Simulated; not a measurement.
# Cu2S2Fe2O2, r2SCAN +U: a self-consistent calculation at fixed positions

Program: an electronic-structure code (development build), plane waves with its own PAW datasets. The cell matches entry 7129253 of the Crystallography Open Database, at 1.029 times its volume per atom.

## Input

Lengths are in Å, energies in eV and positions fractional. Keys for the starting density, mixing and convergence are left out.

```yaml
crystal:
  lattice:
    - [3.85868447, 0.0, 0.0]
    - [0.0, 3.85868447, 0.0]
    - [0.0, 0.0, 8.72820515]
  atoms:
    - { symbol: Cu, position: [0.75, 0.25, 0.5] }
    - { symbol: Cu, position: [0.25, 0.75, 0.5] }
    - { symbol: S, position: [0.25, 0.25, 0.3442] }
    - { symbol: S, position: [0.75, 0.75, 0.6558] }
    - { symbol: Fe, position: [0.25, 0.75, 0.0] }
    - { symbol: Fe, position: [0.75, 0.25, 0.0] }
    - { symbol: O, position: [0.25, 0.25, 0.9256] }
    - { symbol: O, position: [0.75, 0.75, 0.0744] }
kpoints:
  mp_grid: { grid: [5, 5, 2], shift: [0.0, 0.0, 0.0] }
magnetization:
  spin_polarized: true
scf:
  occupations: { method: fermi_dirac }
hamiltonian:
  pseudopotentials: { kind: paw }
  xc: r2scan
  hubbard:
    projectors: all-electron-ortho-atomic
    sites: [{ species: Cu, l: d, u_eff: 6.46 }]
basis:
  ecutwfc: 500
```

## Result

- Free energy: -25181.0424 eV per cell, -3147.6303 eV per atom (its zero depends on the PAW datasets)
- Energy extrapolated to zero smearing: -25180.9703 eV per cell
- Valence electrons: 94
- k-points at the start of the run: 12
- Spin: collinear
- Total spin moment of the cell: about 9.0 μB

Electrons near each atom are the smooth valence density's integral over a sphere (radii in Å: Cu 1.40, S 1.32, Fe 1.40, O 0.95). The spheres may overlap, only waves up to 11 Å⁻¹ are summed, and the values aren't ionic charges. The spin moments are the program's own, from other spheres that don't overlap.

| Atom | Electrons | Spin moment, μB |
|---|---|---|
| Cu 1 | 18.72 | 0.06 |
| Cu 2 | 18.72 | 0.06 |
| S 3 | 5.29 | 0.12 |
| S 4 | 5.29 | 0.12 |
| Fe 5 | 15.43 | 3.59 |
| Fe 6 | 15.43 | 3.59 |
| O 7 | 5.70 | 0.38 |
| O 8 | 5.70 | 0.38 |

Long-wave Fourier components of the smooth valence density, as its integral over the cell times exp(-iG·r), in electrons:

| h k l | d, Å | Re | Im |
|---|---|---|---|
| 0 0 1 | 8.728 | -2.11 | 0.00 |
| 0 0 2 | 4.364 | 62.5 | 0.00 |
| 0 1 1 | 3.529 | -1.00 | 0.00 |
| 0 1 -1 | 3.529 | 1.00 | 0.00 |
| 1 0 1 | 3.529 | -1.00 | 0.00 |
| 1 0 -1 | 3.529 | 1.00 | 0.00 |
| 0 0 3 | 2.909 | -0.25 | 0.00 |
| 0 1 2 | 2.891 | 11.5 | 0.00 |
| 0 1 -2 | 2.891 | -11.5 | 0.00 |
| 1 0 2 | 2.891 | 11.5 | 0.00 |
| 1 0 -2 | 2.891 | -11.5 | 0.00 |
| 1 1 0 | 2.728 | 36.3 | 0.00 |
| 1 -1 0 | 2.728 | -36.3 | 0.00 |
| 1 1 1 | 2.604 | -11.7 | 0.00 |

This state isn't known to be the ground state.
